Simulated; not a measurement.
# Ni2Se2, PBE: a self-consistent calculation at fixed positions

Program: an electronic-structure code (development build), plane waves with its own PAW datasets. The cell is a known structure type with other elements put in, at an estimated volume. It was generated, and needn't be a real material.

## Input

Lengths are in Å, energies in eV and positions fractional. Keys for the starting density, mixing and convergence are left out.

```yaml
crystal:
  lattice:
    - [0.0, 5.44977, 5.44977]
    - [2.724885, 0.0, 2.724885]
    - [2.724885, 2.724885, 0.0]
  atoms:
    - { symbol: Ni, position: [0.0, 0.0, 0.0], spin: 1.49, spin_axis: [0.87967, -0.42528, -0.21288] }
    - { symbol: Se, position: [0.125, 0.25, 0.25] }
    - { symbol: Ni, position: [0.5, 0.0, 0.0], spin: 1.49, spin_axis: [-0.56091, -0.61809, 0.55076] }
    - { symbol: Se, position: [0.625, 0.25, 0.25] }
kpoints:
  mp_grid: { grid: [3, 6, 6], shift: [0.0, 0.0, 0.0] }
magnetization:
  noncollinear: true
  spin_orbit: false
scf:
  occupations: { method: fermi_dirac }
hamiltonian:
  pseudopotentials: { kind: paw }
  xc: pbe
basis:
  ecutwfc: 420
```

## Result

The moments were held by a constraint that the input above leaves out: spin_locking {"lock_directions": true}.

- Free energy: -22618.4001 eV per cell, -5654.6000 eV per atom (its zero depends on the PAW datasets)
- Energy extrapolated to zero smearing: -22618.3253 eV per cell
- Valence electrons: 68
- k-points at the start of the run: 108 (the crystal's symmetry wasn't imposed)
- Spin: spinor wavefunctions, with every site's spin moment under 0.01 μB

Electrons near each atom are the smooth valence density's integral over a sphere (radii in Å: Ni 1.38, Se 1.40). The spheres may overlap, only waves up to 11 Å⁻¹ are summed, and the values aren't ionic charges.

| Atom | Electrons |
|---|---|
| Ni 1 | 17.69 |
| Se 2 | 15.15 |
| Ni 3 | 17.69 |
| Se 4 | 15.15 |

Long-wave Fourier components of the smooth valence density, as the integral over the cell of the density times exp(-iG·r), in electrons:

| h k l | d, Å | Re | Im |
|---|---|---|---|
| 0 0 1 | 3.146 | 27.7 | -22.3 |
| 0 1 0 | 3.146 | 27.7 | -22.3 |
| 2 0 0 | 3.146 | 27.7 | -22.3 |
| 2 1 1 | 3.146 | 27.7 | 22.3 |
| 0 1 1 | 2.725 | 5.54 | 0.00 |
| 2 0 1 | 2.725 | 5.54 | 0.00 |
| 2 1 0 | 2.725 | 5.54 | 0.00 |
| 2 2 1 | 1.927 | 35.3 | 0.00 |
| 4 1 1 | 1.927 | 35.3 | 0.00 |
| 0 1 -1 | 1.927 | 35.3 | 0.00 |
| 2 0 -1 | 1.927 | 35.3 | 0.00 |
| 2 1 2 | 1.927 | 35.3 | 0.00 |
| 2 -1 0 | 1.927 | 35.3 | 0.00 |
| 0 1 2 | 1.643 | 17.4 | 12.5 |
